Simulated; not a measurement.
# AsMn3, a composed functional: a self-consistent calculation at fixed positions

Program: an electronic-structure code (development build), plane waves with its own PAW datasets. The cell is a known structure type with other elements put in, then strained and with its atoms displaced. It was generated, and needn't be a real material.

## Input

Lengths are in Å, energies in eV and positions fractional. Keys for the starting density, mixing and convergence are left out.

```yaml
crystal:
  lattice:
    - [3.944208, -0.005543, 0.028414]
    - [-0.005543, 3.932329, 0.013674]
    - [0.028414, 0.013674, 3.907738]
  atoms:
    - { symbol: As, position: [0.023468, 0.017472, 0.086541] }
    - { symbol: Mn, position: [0.927642, 0.530266, 0.493611], spin: 4.5 }
    - { symbol: Mn, position: [0.451147, 0.079482, 0.550089], spin: 4.5 }
    - { symbol: Mn, position: [0.517391, 0.485372, 0.929575], spin: 4.5 }
kpoints:
  mp_grid: { grid: [5, 5, 5], shift: [0, 0, 0] }
magnetization:
  spin_polarized: true
scf:
  occupations: { method: fermi_dirac }
hamiltonian:
  pseudopotentials: { kind: paw }
  xc:
    exchange: pbe
    correlation: pbe
    exx: [{ coeff: 0.345, omega: 0.459 }, { coeff: 0.129 }]
basis:
  ecutwfc: 420
```

## Result

- Free energy: -16550.9571 eV per cell, -4137.7393 eV per atom (its zero depends on the PAW datasets)
- Energy extrapolated to zero smearing: -16550.9382 eV per cell
- Valence electrons: 60
- k-points at the start of the run: 63
- Spin: collinear
- Total spin moment of the cell: about 4.3 μB

Electrons near each atom are the smooth valence density's integral over a sphere (radii in Å: As 1.40, Mn 1.40). The spheres may overlap, only waves up to 11 Å⁻¹ are summed, and the values aren't ionic charges. The spin moments are the program's own, from other spheres that don't overlap.

| Atom | Electrons | Spin moment, μB |
|---|---|---|
| As 1 | 14.33 | 0.01 |
| Mn 2 | 14.42 | 3.96 |
| Mn 3 | 14.49 | 3.81 |
| Mn 4 | 14.48 | -3.81 |

Long-wave Fourier components of the smooth valence density, as its integral over the cell times exp(-iG·r), in electrons:

| h k l | d, Å | Re | Im |
|---|---|---|---|
| 1 0 0 | 3.944 | -0.93 | 1.22 |
| 0 1 0 | 3.932 | -1.47 | -5.84 |
| 0 0 1 | 3.907 | -2.47 | 2.26 |
| 1 0 1 | 2.796 | -0.70 | -14.2 |
| 1 -1 0 | 2.789 | 4.59 | -15.5 |
| 0 1 1 | 2.781 | 2.24 | -5.18 |
| 1 1 0 | 2.781 | -0.04 | -3.31 |
| 0 1 -1 | 2.762 | -0.60 | 6.95 |
| 1 0 -1 | 2.756 | -0.46 | 10.6 |
| 1 1 1 | 2.282 | 28.8 | -3.86 |
| 1 -1 1 | 2.276 | 28.9 | 6.95 |
| 1 -1 -1 | 2.264 | 24.3 | 11.2 |
| 1 1 -1 | 2.249 | 31.6 | 1.44 |
| 2 0 0 | 1.972 | 24.6 | 6.49 |

This state isn't known to be the ground state.
